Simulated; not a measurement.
# Ba3Cd2Pb4, r2SCAN0: a self-consistent calculation at fixed positions

Program: an electronic-structure code (development build), plane waves with its own PAW datasets. The cell is a known structure type with other elements put in, at an estimated volume. It was generated, and needn't be a real material.

## Input

Lengths are in Å, energies in eV and positions fractional. Keys for the starting density, mixing and convergence are left out.

```yaml
crystal:
  lattice:
    - [0.0, 4.934947, 0.0]
    - [9.041116, -2.467473, 0.0]
    - [2.945202, 0.0, -7.211967]
  atoms:
    - { symbol: Ba, position: [0.14194, 0.28388, 0.40969] }
    - { symbol: Ba, position: [0.85806, 0.71612, 0.59031] }
    - { symbol: Ba, position: [0.0, 0.0, 0.0] }
    - { symbol: Cd, position: [0.33167, 0.66334, 0.97174] }
    - { symbol: Cd, position: [0.66833, 0.33666, 0.02826] }
    - { symbol: Pb, position: [0.20771, 0.41542, 0.80346] }
    - { symbol: Pb, position: [0.79229, 0.58458, 0.19654] }
    - { symbol: Pb, position: [0.49775, 0.9955, 0.68486] }
    - { symbol: Pb, position: [0.50225, 0.0045, 0.31514] }
kpoints:
  mp_grid: { grid: [3, 1, 2], shift: [0, 0, 0] }
magnetization:
  spin_polarized: false
scf:
  occupations: { method: fermi_dirac }
hamiltonian:
  pseudopotentials: { kind: paw }
  xc: r2scan0
basis:
  ecutwfc: 500
```

## Result

The hybrid ran on the mesh above. Its free energy and density were then corrected to a 4×2×3 mesh, by adding the change that an r2SCAN run showed between the two meshes.

- Free energy: -82107.4321 eV per cell, -9123.0480 eV per atom (its zero depends on the PAW datasets)
- Valence electrons: 126
- k-points at the start of the run: 4
- Spin: not polarised

Electrons near each atom are the smooth valence density's integral over a sphere (radii in Å: Ba 1.40, Cd 1.40, Pb 1.40). The spheres may overlap, only waves up to 11 Å⁻¹ are summed, and the values aren't ionic charges.

| Atom | Electrons |
|---|---|
| Ba 1 | 7.34 |
| Ba 2 | 7.34 |
| Ba 3 | 7.37 |
| Cd 4 | 18.74 |
| Cd 5 | 18.74 |
| Pb 6 | 12.12 |
| Pb 7 | 12.12 |
| Pb 8 | 12.15 |
| Pb 9 | 12.15 |

Long-wave Fourier components of the smooth valence density, as its integral over the cell times exp(-iG·r), in electrons:

| h k l | d, Å | Re | Im |
|---|---|---|---|
| 0 1 0 | 8.370 | -11.1 | 0.00 |
| 0 0 1 | 7.212 | 29.3 | 0.00 |
| 0 1 1 | 6.905 | -27.5 | 0.00 |
| 1 0 0 | 4.734 | -18.4 | 0.00 |
| 1 -1 0 | 4.734 | -18.5 | 0.00 |
| 0 1 -1 | 4.661 | -21.6 | 0.00 |
| 0 2 1 | 4.416 | -15.8 | 0.00 |
| 0 2 0 | 4.185 | 10.2 | 0.00 |
| 1 0 1 | 4.167 | 12.6 | 0.00 |
| 1 -1 -1 | 4.167 | 12.6 | 0.00 |
| 0 1 2 | 3.889 | -5.28 | 0.00 |
| 1 0 -1 | 3.776 | -23.9 | 0.00 |
| 1 -1 1 | 3.776 | -23.9 | 0.00 |
| 1 1 0 | 3.697 | -4.31 | 0.00 |

This state isn't known to be the ground state.
